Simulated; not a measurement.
# Ba2P6MnW, r2SCANh: a self-consistent calculation at fixed positions

Program: an electronic-structure code (development build), plane waves with its own PAW datasets. The cell is a known structure type with other elements put in, at an estimated volume. It was generated, and needn't be a real material.

## Input

Lengths are in Å, energies in eV and positions fractional. Keys for the starting density, mixing and convergence are left out.

```yaml
crystal:
  lattice:
    - [0.0, 4.639025, 4.639025]
    - [4.639025, 0.0, 4.639025]
    - [4.639025, 4.639025, 0.0]
  atoms:
    - { symbol: Ba, position: [0.25, 0.25, 0.25] }
    - { symbol: Ba, position: [0.75, 0.75, 0.75] }
    - { symbol: P, position: [0.75, 0.25, 0.25] }
    - { symbol: P, position: [0.25, 0.75, 0.25] }
    - { symbol: P, position: [0.25, 0.75, 0.75] }
    - { symbol: P, position: [0.75, 0.25, 0.75] }
    - { symbol: P, position: [0.25, 0.25, 0.75] }
    - { symbol: P, position: [0.75, 0.75, 0.25] }
    - { symbol: Mn, position: [0.0, 0.0, 0.0] }
    - { symbol: W, position: [0.5, 0.5, 0.5] }
kpoints:
  mp_grid: { grid: [2, 2, 2], shift: [0, 0, 0] }
magnetization:
  spin_polarized: false
scf:
  occupations: { method: fermi_dirac, width: 0.0135 }
hamiltonian:
  pseudopotentials: { kind: paw }
  xc: r2scanh
total_charge: -1
basis:
  ecutwfc: 500
```

## Result

The hybrid ran on the mesh above. Its free energy and density were then corrected to a 4×4×4 mesh, by adding the change that an r2SCAN run showed between the two meshes.

- Free energy: -30772.4039 eV per cell, -3077.2404 eV per atom (its zero depends on the PAW datasets)
- Valence electrons: 80
- k-points at the start of the run: 3
- Spin: not polarised

Electrons near each atom are the smooth valence density's integral over a sphere (radii in Å: Ba 1.40, P 1.39, Mn 1.40, W 1.40). The spheres may overlap, only waves up to 11 Å⁻¹ are summed, and the values aren't ionic charges.

| Atom | Electrons |
|---|---|
| Ba 1 | 7.44 |
| Ba 2 | 7.44 |
| P 3 | 4.72 |
| P 4 | 4.72 |
| P 5 | 4.72 |
| P 6 | 4.72 |
| P 7 | 4.72 |
| P 8 | 4.72 |
| Mn 9 | 15.15 |
| W 10 | 13.04 |

Long-wave Fourier components of the smooth valence density, as its integral over the cell times exp(-iG·r), in electrons:

| h k l | d, Å | Re | Im |
|---|---|---|---|
| 0 0 1 | 5.357 | 1.98 | 0.00 |
| 0 1 0 | 5.357 | 1.98 | 0.00 |
| 1 0 0 | 5.357 | 1.98 | 0.00 |
| 1 1 1 | 5.357 | 1.98 | 0.00 |
| 0 1 1 | 4.639 | 17.7 | 0.00 |
| 1 0 1 | 4.639 | 17.7 | 0.00 |
| 1 1 0 | 4.639 | 17.7 | 0.00 |
| 0 1 -1 | 3.280 | 22.6 | 0.00 |
| 1 0 -1 | 3.280 | 22.6 | 0.00 |
| 1 1 2 | 3.280 | 22.6 | 0.00 |
| 1 2 1 | 3.280 | 22.6 | 0.00 |
| 1 -1 0 | 3.280 | 22.6 | 0.00 |
| 2 1 1 | 3.280 | 22.6 | 0.00 |
| 0 1 2 | 2.797 | 3.31 | 0.00 |

This state isn't known to be the ground state.
